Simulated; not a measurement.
# As4KClO6, a composed functional: a self-consistent calculation at fixed positions

Program: an electronic-structure code (development build), plane waves with its own PAW datasets. The cell is strained, with displaced atoms. It was generated, and needn't be a real material.

## Input

Lengths are in Å, energies in eV and positions fractional. Keys for the starting density, mixing and convergence are left out.

```yaml
crystal:
  lattice:
    - [5.161104, -0.05174, 0.083357]
    - [-2.62536, 4.539586, -0.012659]
    - [0.141142, 0.056737, 8.725115]
  atoms:
    - { symbol: As, position: [0.34957, 0.671301, 0.312598] }
    - { symbol: As, position: [0.67926, 0.330179, 0.29896] }
    - { symbol: As, position: [0.325654, 0.694629, 0.68917] }
    - { symbol: As, position: [0.693874, 0.353792, 0.695359] }
    - { symbol: K, position: [0.001583, 0.008192, 0.984879] }
    - { symbol: Cl, position: [0.013371, 0.984225, 0.486368] }
    - { symbol: O, position: [0.536634, 0.525287, 0.1908] }
    - { symbol: O, position: [0.988798, 0.508391, 0.191165] }
    - { symbol: O, position: [0.511943, 0.005832, 0.187353] }
    - { symbol: O, position: [0.509997, 0.47439, 0.818321] }
    - { symbol: O, position: [0.505221, 6.7e-05, 0.802873] }
    - { symbol: O, position: [0.997004, 0.498606, 0.81282] }
kpoints:
  mp_grid: { grid: [4, 4, 2], shift: [0.5, 0.0, 0.0] }
magnetization:
  spin_polarized: false
scf:
  occupations: { method: fermi_dirac }
  lower_state_search: "off"
hamiltonian:
  pseudopotentials: { kind: paw }
  xc:
    exchange: { pbe: { weight: 1.0, kappa: 0.846, mu: 0.1597 } }
    correlation: pbesol
basis:
  ecutwfc: 420
```

## Result

- Free energy: -25308.9761 eV per cell, -2109.0813 eV per atom (its zero depends on the PAW datasets)
- Energy extrapolated to zero smearing: -25308.9761 eV per cell
- Valence electrons: 112
- k-points at the start of the run: 16
- Spin: not polarised

Electrons near each atom are the smooth valence density's integral over a sphere (radii in Å: As 1.40, K 1.40, Cl 1.28, O 0.95). The spheres may overlap, only waves up to 11 Å⁻¹ are summed, and the values aren't ionic charges.

| Atom | Electrons |
|---|---|
| As 1 | 14.60 |
| As 2 | 15.71 |
| As 3 | 14.89 |
| As 4 | 15.48 |
| K 5 | 7.80 |
| Cl 6 | 6.14 |
| O 7 | 5.75 |
| O 8 | 5.84 |
| O 9 | 5.77 |
| O 10 | 5.69 |
| O 11 | 5.82 |
| O 12 | 5.84 |

Long-wave Fourier components of the smooth valence density, as its integral over the cell times exp(-iG·r), in electrons:

| h k l | d, Å | Re | Im |
|---|---|---|---|
| 0 0 1 | 8.721 | -4.89 | 0.03 |
| 1 -1 0 | 4.518 | -25.8 | -2.92 |
| 0 1 0 | 4.513 | -21.7 | 1.93 |
| 1 0 0 | 4.440 | -20.5 | 3.85 |
| 0 0 2 | 4.361 | -46.7 | 1.76 |
| 1 -1 1 | 4.048 | 9.12 | -2.65 |
| 0 1 1 | 4.030 | 5.03 | -2.02 |
| 1 0 1 | 4.013 | 6.96 | 4.10 |
| 0 1 -1 | 3.986 | 4.94 | -3.06 |
| 1 -1 -1 | 3.977 | 5.07 | 1.53 |
| 1 0 -1 | 3.902 | 3.29 | -0.48 |
| 1 -1 2 | 3.172 | 31.5 | 6.08 |
| 1 0 2 | 3.166 | 30.4 | -4.10 |
| 0 1 2 | 3.157 | 31.0 | 1.10 |

This state isn't known to be the ground state.
